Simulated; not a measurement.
# Cu2K2O4, a composed functional +U: a self-consistent calculation at fixed positions

Program: an electronic-structure code (development build), plane waves with its own PAW datasets. The cell matches entry 1530993 of the Crystallography Open Database, at 0.974 times its volume per atom.

## Input

Lengths are in Å, energies in eV and positions fractional. Keys for the starting density, mixing and convergence are left out.

```yaml
crystal:
  lattice:
    - [2.16870236, 5.79923403, 0.0]
    - [2.16870236, -5.79923403, 0.0]
    - [0.0, 0.0, -5.37045059]
  atoms:
    - { symbol: Cu, position: [0.0059, 0.9941, 0.75] }
    - { symbol: Cu, position: [0.9941, 0.0059, 0.25] }
    - { symbol: K, position: [0.3005, 0.6995, 0.75] }
    - { symbol: K, position: [0.6995, 0.3005, 0.25] }
    - { symbol: O, position: [0.1049, 0.8951, 0.0] }
    - { symbol: O, position: [0.8951, 0.1049, 0.5] }
    - { symbol: O, position: [0.8951, 0.1049, 0.0] }
    - { symbol: O, position: [0.1049, 0.8951, 0.5] }
kpoints:
  mp_grid: { grid: [5, 5, 4], shift: [0.0, 0.0, 0.5] }
magnetization:
  spin_polarized: true
scf:
  occupations: { method: fermi_dirac }
hamiltonian:
  pseudopotentials: { kind: paw }
  xc:
    exchange: { pbe: { weight: 1.0, kappa: 0.769, mu: 0.264 } }
    correlation: { pbe: 1.0 }
  hubbard:
    projectors: all-electron-ortho-atomic
    sites: [{ species: Cu, l: d, u_eff: 3.98 }]
basis:
  ecutwfc: 420
```

## Result

- Free energy: -18659.4008 eV per cell, -2332.4251 eV per atom (its zero depends on the PAW datasets)
- Energy extrapolated to zero smearing: -18659.4001 eV per cell
- Valence electrons: 80
- k-points at the start of the run: 18
- Spin: collinear, with every site's spin moment under 0.01 μB

Electrons near each atom are the smooth valence density's integral over a sphere (radii in Å: Cu 1.40, K 1.40, O 0.95). The spheres may overlap, only waves up to 11 Å⁻¹ are summed, and the values aren't ionic charges.

| Atom | Electrons |
|---|---|
| Cu 1 | 20.10 |
| Cu 2 | 20.10 |
| K 3 | 7.87 |
| K 4 | 7.87 |
| O 5 | 5.66 |
| O 6 | 5.66 |
| O 7 | 5.66 |
| O 8 | 5.66 |

Long-wave Fourier components of the smooth valence density, as its integral over the cell times exp(-iG·r), in electrons:

| h k l | d, Å | Re | Im |
|---|---|---|---|
| 1 -1 0 | 5.799 | 28.3 | 0.00 |
| 0 1 0 | 4.063 | 44.6 | 0.00 |
| 1 0 0 | 4.063 | 44.6 | 0.00 |
| 1 -1 1 | 3.940 | -5.02 | 0.00 |
| 1 -1 -1 | 3.940 | 5.02 | 0.00 |
| 0 1 1 | 3.240 | -11.4 | 0.00 |
| 0 1 -1 | 3.240 | 11.4 | 0.00 |
| 1 0 1 | 3.240 | 11.4 | 0.00 |
| 1 0 -1 | 3.240 | -11.4 | 0.00 |
| 2 -2 0 | 2.900 | 15.4 | 0.00 |
| 1 -2 0 | 2.886 | 29.1 | 0.00 |
| 2 -1 0 | 2.886 | 29.1 | 0.00 |
| 0 0 2 | 2.685 | -19.7 | 0.00 |
| 2 -2 1 | 2.551 | 12.2 | 0.00 |

This state isn't known to be the ground state.
